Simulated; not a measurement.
# ReO6Ba2Ca, a composed functional: a self-consistent calculation at fixed positions

Program: an electronic-structure code (development build), plane waves with its own PAW datasets. The cell is strained, with displaced atoms. It was generated, and needn't be a real material.

## Input

Lengths are in Å, energies in eV and positions fractional. Keys for the starting density, mixing and convergence are left out.

```yaml
crystal:
  lattice:
    - [-0.018872, 4.158684, 4.151088]
    - [4.172869, -0.019026, 4.151242]
    - [4.164238, 4.150207, -0.010395]
  atoms:
    - { symbol: Re, position: [0.985836, 0.996079, 0.001243] }
    - { symbol: O, position: [0.780137, 0.206224, 0.221145] }
    - { symbol: O, position: [0.216398, 0.771018, 0.253604] }
    - { symbol: O, position: [0.217972, 0.774235, 0.761693] }
    - { symbol: O, position: [0.763277, 0.248198, 0.763568] }
    - { symbol: O, position: [0.231732, 0.220854, 0.778155] }
    - { symbol: O, position: [0.771166, 0.777463, 0.225359] }
    - { symbol: Ba, position: [0.262724, 0.254841, 0.24388] }
    - { symbol: Ba, position: [0.769101, 0.748887, 0.737947] }
    - { symbol: Ca, position: [0.503805, 0.466748, 0.492407] }
kpoints:
  mp_grid: { grid: [4, 4, 4], shift: [0.5, 0.5, 0.5] }
magnetization:
  spin_polarized: false
scf:
  occupations: { method: cold, width: 0.0703 }
  lower_state_search: "off"
hamiltonian:
  pseudopotentials: { kind: paw }
  xc: { exchange: r2scan, correlation: pbesol }
basis:
  ecutwfc: 500
```

## Result

- Free energy: -28099.2095 eV per cell, -2809.9210 eV per atom (its zero depends on the PAW datasets)
- Energy extrapolated to zero smearing: -28099.2091 eV per cell
- Valence electrons: 81
- k-points at the start of the run: 32
- Spin: not polarised

Electrons near each atom are the smooth valence density's integral over a sphere (radii in Å: Re 1.40, O 0.95, Ba 1.40, Ca 1.40). The spheres may overlap, only waves up to 11 Å⁻¹ are summed, and the values aren't ionic charges.

| Atom | Electrons |
|---|---|
| Re 1 | 14.96 |
| O 2 | 5.88 |
| O 3 | 5.75 |
| O 4 | 5.75 |
| O 5 | 5.78 |
| O 6 | 5.78 |
| O 7 | 5.84 |
| Ba 8 | 7.36 |
| Ba 9 | 7.36 |
| Ca 10 | 8.84 |

Long-wave Fourier components of the smooth valence density, as the integral over the cell of the density times exp(-iG·r), in electrons:

| h k l | d, Å | Re | Im |
|---|---|---|---|
| 0 1 0 | 4.821 | 8.62 | -1.16 |
| 1 0 0 | 4.821 | 8.94 | 1.12 |
| 0 0 1 | 4.808 | 6.94 | -0.35 |
| 1 1 1 | 4.792 | 8.20 | -0.52 |
| 0 1 1 | 4.178 | 17.7 | -0.95 |
| 1 0 1 | 4.164 | 17.2 | 1.80 |
| 1 1 0 | 4.156 | 17.6 | 4.49 |
| 1 -1 0 | 2.959 | 11.8 | -2.15 |
| 1 0 -1 | 2.950 | 11.6 | 0.78 |
| 0 1 -1 | 2.945 | 11.4 | 0.69 |
| 1 2 1 | 2.943 | 11.4 | 0.52 |
| 1 1 2 | 2.940 | 11.2 | 1.51 |
| 2 1 1 | 2.938 | 11.0 | 2.90 |
| 1 -1 -1 | 2.523 | -0.12 | 2.53 |

This state isn't known to be the ground state.
